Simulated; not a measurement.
# K2GeSe6, a composed functional: a self-consistent calculation at fixed positions

Program: an electronic-structure code (development build), plane waves with its own PAW datasets. The cell is a known structure type with other elements put in, at an estimated volume. It was generated, and needn't be a real material.

## Input

Lengths are in Å, energies in eV and positions fractional. Keys for the starting density, mixing and convergence are left out.

```yaml
crystal:
  lattice:
    - [3.293856, 5.705123, 0.0]
    - [-3.293856, 5.705123, 0.0]
    - [0.0, 0.0, 5.450688]
  atoms:
    - { symbol: K, position: [0.3333, 0.3334, 0.7] }
    - { symbol: K, position: [0.6667, 0.6666, 0.3] }
    - { symbol: Ge, position: [0.0, 0.0, 0.0] }
    - { symbol: Se, position: [0.148, 0.704, 0.22] }
    - { symbol: Se, position: [0.148, 0.148, 0.22] }
    - { symbol: Se, position: [0.704, 0.148, 0.22] }
    - { symbol: Se, position: [0.852, 0.296, 0.78] }
    - { symbol: Se, position: [0.296, 0.852, 0.78] }
    - { symbol: Se, position: [0.852, 0.852, 0.78] }
kpoints:
  mp_grid: { grid: [2, 2, 2], shift: [0, 0, 0] }
magnetization:
  spin_polarized: false
scf:
  occupations: { method: fermi_dirac }
hamiltonian:
  pseudopotentials: { kind: paw }
  xc:
    exchange: pbe
    correlation: pbe
    exx: [{ coeff: 0.357, omega: 0.905 }, { coeff: 0.061 }]
basis:
  ecutwfc: 420
```

## Result

The hybrid ran on the mesh above. Its free energy and density were then corrected to a 3×3×4 mesh, by adding the change that a PBE run showed between the two meshes.

- Free energy: -40190.4420 eV per cell, -4465.6047 eV per atom (its zero depends on the PAW datasets)
- Valence electrons: 128
- k-points at the start of the run: 6
- Spin: not polarised

Electrons near each atom are the smooth valence density's integral over a sphere (radii in Å: K 1.40, Ge 1.40, Se 1.40). The spheres may overlap, only waves up to 11 Å⁻¹ are summed, and the values aren't ionic charges.

| Atom | Electrons |
|---|---|
| K 1 | 7.86 |
| K 2 | 7.86 |
| Ge 3 | 15.74 |
| Se 4 | 15.22 |
| Se 5 | 15.21 |
| Se 6 | 15.21 |
| Se 7 | 15.22 |
| Se 8 | 15.21 |
| Se 9 | 15.21 |

Long-wave Fourier components of the smooth valence density, as its integral over the cell times exp(-iG·r), in electrons:

| h k l | d, Å | Re | Im |
|---|---|---|---|
| 0 1 0 | 5.705 | 30.8 | 0.00 |
| 1 0 0 | 5.705 | 30.8 | 0.00 |
| 1 1 0 | 5.705 | 30.8 | 0.00 |
| 0 0 1 | 5.451 | 23.5 | 0.00 |
| 0 1 1 | 3.941 | 11.4 | 0.00 |
| 0 1 -1 | 3.941 | 23.0 | 0.00 |
| 1 0 1 | 3.941 | 11.4 | 0.00 |
| 1 0 -1 | 3.941 | 23.0 | 0.00 |
| 1 1 1 | 3.941 | 23.0 | 0.00 |
| 1 1 -1 | 3.941 | 11.4 | 0.00 |
| 1 -1 0 | 3.294 | 0.83 | 0.00 |
| 1 2 0 | 3.294 | 0.83 | 0.00 |
| 2 1 0 | 3.294 | 0.83 | 0.00 |
| 0 2 0 | 2.853 | -24.9 | 0.00 |

This state isn't known to be the ground state.
